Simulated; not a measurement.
# FeGa8Pt2, r2SCAN: a self-consistent calculation at fixed positions

Program: an electronic-structure code (development build), plane waves with its own PAW datasets. The cell is a known structure type with other elements put in, at an estimated volume. It was generated, and needn't be a real material.

## Input

Lengths are in Å, energies in eV and positions fractional. Keys for the starting density, mixing and convergence are left out.

```yaml
crystal:
  lattice:
    - [4.093625, 0.0, 0.0]
    - [0.0, 4.093625, 0.0]
    - [0.0, 0.0, 10.720012]
  atoms:
    - { symbol: Fe, position: [0.0, 0.0, 0.0] }
    - { symbol: Ga, position: [0.0, 0.5, 0.1085] }
    - { symbol: Ga, position: [0.5, 0.0, 0.1085] }
    - { symbol: Ga, position: [0.0, 0.5, 0.8915] }
    - { symbol: Ga, position: [0.5, 0.0, 0.8915] }
    - { symbol: Ga, position: [0.5, 0.5, 0.283] }
    - { symbol: Ga, position: [0.5, 0.5, 0.717] }
    - { symbol: Pt, position: [0.0, 0.0, 0.315] }
    - { symbol: Pt, position: [0.0, 0.0, 0.685] }
    - { symbol: Ga, position: [0.0, 0.5, 0.5] }
    - { symbol: Ga, position: [0.5, 0.0, 0.5] }
kpoints:
  mp_grid: { grid: [5, 5, 2], shift: [0.5, 0.5, 0.5] }
magnetization:
  spin_polarized: false
scf:
  occupations: { method: fermi_dirac }
  lower_state_search: "off"
hamiltonian:
  pseudopotentials: { kind: paw }
  xc: r2scan
basis:
  ecutwfc: 500
```

## Result

- Free energy: -59880.7059 eV per cell, -5443.7005 eV per atom (its zero depends on the PAW datasets)
- Energy extrapolated to zero smearing: -59880.6196 eV per cell
- Valence electrons: 156
- k-points at the start of the run: 6
- Spin: not polarised

Electrons near each atom are the smooth valence density's integral over a sphere (radii in Å: Fe 1.40, Ga 1.40, Pt 1.40). The spheres may overlap, only waves up to 11 Å⁻¹ are summed, and the values aren't ionic charges.

| Atom | Electrons |
|---|---|
| Fe 1 | 16.47 |
| Ga 2 | 12.31 |
| Ga 3 | 12.31 |
| Ga 4 | 12.31 |
| Ga 5 | 12.31 |
| Ga 6 | 11.92 |
| Ga 7 | 11.92 |
| Pt 8 | 16.88 |
| Pt 9 | 16.88 |
| Ga 10 | 11.91 |
| Ga 11 | 11.91 |

Long-wave Fourier components of the smooth valence density, as its integral over the cell times exp(-iG·r), in electrons:

| h k l | d, Å | Re | Im |
|---|---|---|---|
| 0 0 1 | 10.720 | 10.6 | 0.00 |
| 0 0 2 | 5.360 | 4.81 | 0.00 |
| 0 1 0 | 4.094 | 19.7 | 0.00 |
| 1 0 0 | 4.094 | 19.7 | 0.00 |
| 0 1 1 | 3.824 | 6.77 | 0.00 |
| 0 1 -1 | 3.824 | 6.77 | 0.00 |
| 1 0 1 | 3.824 | 6.77 | 0.00 |
| 1 0 -1 | 3.824 | 6.77 | 0.00 |
| 0 0 3 | 3.573 | 10.0 | 0.00 |
| 0 1 2 | 3.253 | 13.4 | 0.00 |
| 0 1 -2 | 3.253 | 13.4 | 0.00 |
| 1 0 2 | 3.253 | 13.4 | 0.00 |
| 1 0 -2 | 3.253 | 13.4 | 0.00 |
| 1 1 0 | 2.895 | -3.20 | 0.00 |

This state isn't known to be the ground state.
